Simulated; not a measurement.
# Lu6Sb2Fe, r2SCAN: a self-consistent calculation at fixed positions

Program: an electronic-structure code (development build), plane waves with its own PAW datasets. The cell is strained, with displaced atoms. It was generated, and needn't be a real material.

## Input

Lengths are in Å, energies in eV and positions fractional. Keys for the starting density, mixing and convergence are left out.

```yaml
crystal:
  lattice:
    - [7.901012, -0.112248, 0.031876]
    - [-4.047715, 6.850618, -0.131679]
    - [0.016419, -0.068841, 4.054805]
  atoms:
    - { symbol: Lu, position: [0.612341, 0.001433, 0.476082] }
    - { symbol: Lu, position: [0.387267, 0.387201, 0.50676] }
    - { symbol: Lu, position: [0.003319, 0.602579, 0.519336] }
    - { symbol: Sb, position: [0.33529, 0.67708, 0.017837] }
    - { symbol: Sb, position: [0.666726, 0.332349, 0.97086] }
    - { symbol: Lu, position: [0.247517, 0.004225, 0.028008] }
    - { symbol: Lu, position: [0.77486, 0.777967, 0.003809] }
    - { symbol: Lu, position: [0.994852, 0.238923, 0.014393] }
    - { symbol: Fe, position: [0.00418, 0.019159, 0.504881] }
kpoints:
  mp_grid: { grid: [3, 3, 5], shift: [0.5, 0.5, 0.5] }
magnetization:
  spin_polarized: false
scf:
  occupations: { method: fermi_dirac, width: 0.0129 }
  lower_state_search: "off"
hamiltonian:
  pseudopotentials: { kind: paw }
  xc: r2scan
basis:
  ecutwfc: 500
```

## Result

- Free energy: -105950.9927 eV per cell, -11772.3325 eV per atom (its zero depends on the PAW datasets)
- Energy extrapolated to zero smearing: -105950.9905 eV per cell
- Valence electrons: 196
- k-points at the start of the run: 23
- Spin: not polarised

Electrons near each atom are the smooth valence density's integral over a sphere (radii in Å: Lu 1.40, Sb 1.40, Fe 1.40). The spheres may overlap, only waves up to 11 Å⁻¹ are summed, and the values aren't ionic charges.

| Atom | Electrons |
|---|---|
| Lu 1 | 22.87 |
| Lu 2 | 22.82 |
| Lu 3 | 22.81 |
| Sb 4 | 13.36 |
| Sb 5 | 13.36 |
| Lu 6 | 22.95 |
| Lu 7 | 22.98 |
| Lu 8 | 23.02 |
| Fe 9 | 15.78 |

Long-wave Fourier components of the smooth valence density, as its integral over the cell times exp(-iG·r), in electrons:

| h k l | d, Å | Re | Im |
|---|---|---|---|
| 1 -1 0 | 6.913 | 12.4 | 2.87 |
| 0 1 0 | 6.790 | 18.2 | -3.69 |
| 1 0 0 | 6.745 | 16.4 | -0.35 |
| 0 0 1 | 4.053 | 8.49 | -4.30 |
| 1 -2 0 | 3.976 | -4.15 | 11.2 |
| 2 -1 0 | 3.949 | -9.88 | -3.95 |
| 1 1 0 | 3.880 | -9.43 | 8.80 |
| 0 1 -1 | 3.533 | 11.2 | 11.1 |
| 1 -1 1 | 3.533 | 11.8 | -1.27 |
| 1 0 -1 | 3.490 | 11.8 | -0.50 |
| 1 -1 -1 | 3.461 | 3.72 | -2.26 |
| 1 0 1 | 3.458 | 5.97 | 3.48 |
| 2 -2 0 | 3.457 | 12.4 | 1.77 |
| 0 1 1 | 3.429 | 12.1 | -6.26 |

This state isn't known to be the ground state.
